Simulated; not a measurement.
# Ag2Ge2La, r2SCAN: a self-consistent calculation at fixed positions

Program: an electronic-structure code (development build), plane waves with its own PAW datasets. The cell is a known structure type with other elements put in, then strained and with its atoms displaced. It was generated, and needn't be a real material.

## Input

Lengths are in Å, energies in eV and positions fractional. Keys for the starting density, mixing and convergence are left out.

```yaml
crystal:
  lattice:
    - [0.000302, 4.450551, 0.014549]
    - [4.433636, 0.000302, -0.068584]
    - [2.30353, 2.207064, -5.759359]
  atoms:
    - { symbol: Ag, position: [0.741612, 0.262624, 0.485476] }
    - { symbol: Ag, position: [0.251247, 0.750452, 0.465498] }
    - { symbol: Ge, position: [0.403317, 0.407211, 0.226225] }
    - { symbol: Ge, position: [0.63781, 0.6605, 0.752171] }
    - { symbol: La, position: [0.008319, 0.984269, 0.009534] }
kpoints:
  mp_grid: { grid: [4, 5, 3], shift: [0.5, 0.0, 0.5] }
magnetization:
  spin_polarized: false
scf:
  occupations: { method: fermi_dirac }
  lower_state_search: "off"
hamiltonian:
  pseudopotentials: { kind: paw }
  xc: r2scan
basis:
  ecutwfc: 500
```

## Result

- Free energy: -30080.4092 eV per cell, -6016.0818 eV per atom (its zero depends on the PAW datasets)
- Energy extrapolated to zero smearing: -30080.3852 eV per cell
- Valence electrons: 77
- k-points at the start of the run: 30
- Spin: not polarised

Electrons near each atom are the smooth valence density's integral over a sphere (radii in Å: Ag 1.40, Ge 1.40, La 1.40). The spheres may overlap, only waves up to 11 Å⁻¹ are summed, and the values aren't ionic charges.

| Atom | Electrons |
|---|---|
| Ag 1 | 18.16 |
| Ag 2 | 18.16 |
| Ge 3 | 13.02 |
| Ge 4 | 12.90 |
| La 5 | 8.08 |

Long-wave Fourier components of the smooth valence density, as its integral over the cell times exp(-iG·r), in electrons:

| h k l | d, Å | Re | Im |
|---|---|---|---|
| 0 0 1 | 5.730 | -23.2 | -5.50 |
| 0 1 1 | 4.177 | -8.10 | 3.12 |
| 1 0 0 | 4.158 | -11.5 | 1.83 |
| 1 0 1 | 4.140 | -11.4 | 0.14 |
| 0 1 0 | 4.092 | -10.6 | 3.99 |
| 1 1 1 | 3.141 | -2.57 | -8.96 |
| 1 -1 0 | 3.140 | -2.17 | -0.65 |
| 0 1 2 | 2.938 | 10.8 | -1.99 |
| 1 0 -1 | 2.908 | 17.4 | -2.53 |
| 1 0 2 | 2.889 | 17.6 | 0.21 |
| 0 0 2 | 2.865 | 8.10 | 4.36 |
| 0 1 -1 | 2.851 | 14.8 | -2.70 |
| 1 -1 -1 | 2.785 | 29.6 | -2.41 |
| 1 1 2 | 2.774 | 28.2 | 6.03 |

This state isn't known to be the ground state.
